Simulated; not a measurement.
# In2Yb2, HSE06: a self-consistent calculation at fixed positions

Program: an electronic-structure code (development build), plane waves with its own PAW datasets. The cell is a known structure type with other elements put in, at an estimated volume. It was generated, and needn't be a real material.

## Input

Lengths are in Å, energies in eV and positions fractional. Keys for the starting density, mixing and convergence are left out.

```yaml
crystal:
  lattice:
    - [4.483068, 0.0, 0.0]
    - [2.241534, -5.560246, 0.0]
    - [0.0, 0.0, -4.072237]
  atoms:
    - { symbol: In, position: [0.0745, 0.851, 0.75] }
    - { symbol: In, position: [0.9255, 0.149, 0.25] }
    - { symbol: Yb, position: [0.359, 0.282, 0.75] }
    - { symbol: Yb, position: [0.641, 0.718, 0.25] }
kpoints:
  mp_grid: { grid: [3, 2, 3], shift: [0, 0, 0] }
magnetization:
  spin_polarized: false
scf:
  occupations: { method: fermi_dirac }
hamiltonian:
  pseudopotentials: { kind: paw }
  xc: hse06
basis:
  ecutwfc: 420
```

## Result

The hybrid ran on the mesh above. Its free energy and density were then corrected to a 4×3×5 mesh, by adding the change that a PBE run showed between the two meshes.

- Free energy: -38791.7821 eV per cell, -9697.9455 eV per atom (its zero depends on the PAW datasets)
- Valence electrons: 74
- k-points at the start of the run: 8
- Spin: not polarised

Electrons near each atom are the smooth valence density's integral over a sphere (radii in Å: In 1.40, Yb 1.40). The spheres may overlap, only waves up to 11 Å⁻¹ are summed, and the values aren't ionic charges.

| Atom | Electrons |
|---|---|
| In 1 | 11.80 |
| In 2 | 11.80 |
| Yb 3 | 22.12 |
| Yb 4 | 22.12 |

Long-wave Fourier components of the smooth valence density, as the integral over the cell of the density times exp(-iG·r), in electrons:

| h k l | d, Å | Re | Im |
|---|---|---|---|
| 0 1 0 | 5.560 | 4.54 | 0.00 |
| 1 0 0 | 4.158 | -7.30 | 0.00 |
| 1 1 0 | 4.158 | -7.31 | 0.00 |
| 0 1 1 | 3.285 | 20.7 | 0.00 |
| 0 1 -1 | 3.285 | -20.7 | 0.00 |
| 1 0 1 | 2.909 | 31.8 | 0.00 |
| 1 0 -1 | 2.909 | -31.8 | 0.00 |
| 1 1 1 | 2.909 | -31.8 | 0.00 |
| 1 1 -1 | 2.909 | 31.8 | 0.00 |
| 1 2 0 | 2.857 | 30.8 | 0.00 |
| 1 -1 0 | 2.857 | 30.8 | 0.00 |
| 0 2 0 | 2.780 | -33.3 | 0.00 |
| 1 2 1 | 2.339 | -24.3 | 0.00 |
| 1 2 -1 | 2.339 | 24.3 | 0.00 |

This state isn't known to be the ground state.
